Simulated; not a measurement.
# AlFe, a composed functional: a self-consistent calculation at fixed positions

Program: an electronic-structure code (development build), plane waves with its own PAW datasets. The cell is a known structure type with other elements put in, at an estimated volume. It was generated, and needn't be a real material.

## Input

Lengths are in Å, energies in eV and positions fractional. Keys for the starting density, mixing and convergence are left out.

```yaml
crystal:
  lattice:
    - [2.933822, 0.0, 0.0]
    - [0.0, 2.933822, 0.0]
    - [0.0, 0.0, 2.933822]
  atoms:
    - { symbol: Al, position: [0.0, 0.0, 0.0] }
    - { symbol: Fe, position: [0.5, 0.5, 0.5] }
kpoints:
  mp_grid: { grid: [4, 4, 4], shift: [0, 0, 0] }
magnetization:
  spin_polarized: false
scf:
  occupations: { method: fermi_dirac }
hamiltonian:
  pseudopotentials: { kind: paw }
  xc:
    exchange: hjs_pbesol
    correlation: pbesol
    exx: { coeff: 0.151, omega: 0.219 }
basis:
  ecutwfc: 420
```

## Result

The hybrid ran on the mesh above. Its free energy and density were then corrected to a 6×6×6 mesh, by adding the change that a PBEsol run showed between the two meshes.

- Free energy: -4980.3530 eV per cell, -2490.1765 eV per atom (its zero depends on the PAW datasets)
- Valence electrons: 19
- k-points at the start of the run: 10
- Spin: not polarised

Electrons near each atom are the smooth valence density's integral over a sphere (radii in Å: Al 1.40, Fe 1.40). The spheres may overlap, only waves up to 11 Å⁻¹ are summed, and the values aren't ionic charges.

| Atom | Electrons |
|---|---|
| Al 1 | 2.52 |
| Fe 2 | 15.97 |

Long-wave Fourier components of the smooth valence density, as its integral over the cell times exp(-iG·r), in electrons:

| h k l | d, Å | Re | Im |
|---|---|---|---|
| 0 0 1 | 2.934 | -10.9 | 0.00 |
| 0 1 0 | 2.934 | -10.9 | 0.00 |
| 1 0 0 | 2.934 | -10.9 | 0.00 |
| 0 1 1 | 2.075 | 8.54 | 0.00 |
| 0 1 -1 | 2.075 | 8.54 | 0.00 |
| 1 0 1 | 2.075 | 8.54 | 0.00 |
| 1 0 -1 | 2.075 | 8.54 | 0.00 |
| 1 1 0 | 2.075 | 8.54 | 0.00 |
| 1 -1 0 | 2.075 | 8.54 | 0.00 |
| 1 1 1 | 1.694 | -7.14 | 0.00 |
| 1 1 -1 | 1.694 | -7.14 | 0.00 |
| 1 -1 1 | 1.694 | -7.14 | 0.00 |
| 1 -1 -1 | 1.694 | -7.14 | 0.00 |
| 0 0 2 | 1.467 | 5.61 | 0.00 |

This state isn't known to be the ground state.
